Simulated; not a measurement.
# C3NH7, PBEsol: a self-consistent calculation at fixed positions

Program: an electronic-structure code (development build), plane waves with its own PAW datasets. The system is an isolated atom, molecule or cluster in a periodic box.

## Input

Lengths are in Å, energies in eV and positions fractional. Keys for the starting density, mixing and convergence are left out.

```yaml
crystal:
  lattice:
    - [14.270149, 0.0, 0.0]
    - [0.0, 17.187051, 0.0]
    - [0.0, 0.0, 14.406819]
  atoms:
    - { symbol: C, position: [0.494035848, 0.391700438, 0.477781096] }
    - { symbol: C, position: [0.510358419, 0.471252661, 0.526611408] }
    - { symbol: "N", position: [0.490595987, 0.533400666, 0.460917795] }
    - { symbol: C, position: [0.497726852, 0.605207966, 0.483646419] }
    - { symbol: H, position: [0.420116981, 0.386902893, 0.461626784] }
    - { symbol: H, position: [0.532689114, 0.392442009, 0.41613156] }
    - { symbol: H, position: [0.513486237, 0.348816792, 0.522953057] }
    - { symbol: H, position: [0.579883019, 0.474784327, 0.550856464] }
    - { symbol: H, position: [0.465505265, 0.476088809, 0.58386844] }
    - { symbol: H, position: [0.518442099, 0.620383161, 0.55692083] }
    - { symbol: H, position: [0.485186844, 0.651183208, 0.439150318] }
kpoints:
  mp_grid: { grid: [1, 1, 1], shift: [0.0, 0.0, 0.0] }
magnetization:
  spin_polarized: false
scf:
  occupations: { method: fixed }
  lower_state_search: "off"
hamiltonian:
  pseudopotentials: { kind: paw }
  xc: pbesol
basis:
  ecutwfc: 420
```

## Result

- Free energy: -1228.0952 eV per cell, -111.6450 eV per atom (its zero depends on the PAW datasets)
- Valence electrons: 24
- k-points at the start of the run: 1
- Spin: not polarised

Electrons near each atom are the smooth valence density's integral over a sphere (radii in Å: C 1.06, N 1.02, H 0.66). The spheres may overlap, only waves up to 11 Å⁻¹ are summed, and the values aren't ionic charges.

| Atom | Electrons |
|---|---|
| C 1 | 4.73 |
| C 2 | 4.79 |
| N 3 | 5.38 |
| C 4 | 4.77 |
| H 5 | 0.88 |
| H 6 | 0.93 |
| H 7 | 0.96 |
| H 8 | 0.92 |
| H 9 | 0.93 |
| H 10 | 0.83 |
| H 11 | 0.94 |

Long-wave Fourier components of the smooth valence density, as its integral over the cell times exp(-iG·r), in electrons:

| h k l | d, Å | Re | Im |
|---|---|---|---|
| 0 1 0 | 17.187 | -20.2 | -0.65 |
| 0 0 1 | 14.407 | -22.7 | -1.41 |
| 1 0 0 | 14.270 | -23.2 | -0.18 |
| 0 1 1 | 11.041 | 19.2 | 1.64 |
| 0 1 -1 | 11.041 | 19.0 | -0.41 |
| 1 1 0 | 10.979 | 19.5 | 0.63 |
| 1 -1 0 | 10.979 | 19.5 | -0.45 |
| 1 0 1 | 10.139 | 21.7 | 1.56 |
| 1 0 -1 | 10.139 | 22.2 | -1.21 |
| 1 1 1 | 8.732 | -18.3 | -1.64 |
| 1 1 -1 | 8.732 | -18.6 | 0.44 |
| 1 -1 1 | 8.732 | -18.2 | -0.57 |
| 1 -1 -1 | 8.732 | -18.9 | 1.42 |
| 0 2 0 | 8.594 | 11.2 | 0.91 |

This state isn't known to be the ground state.
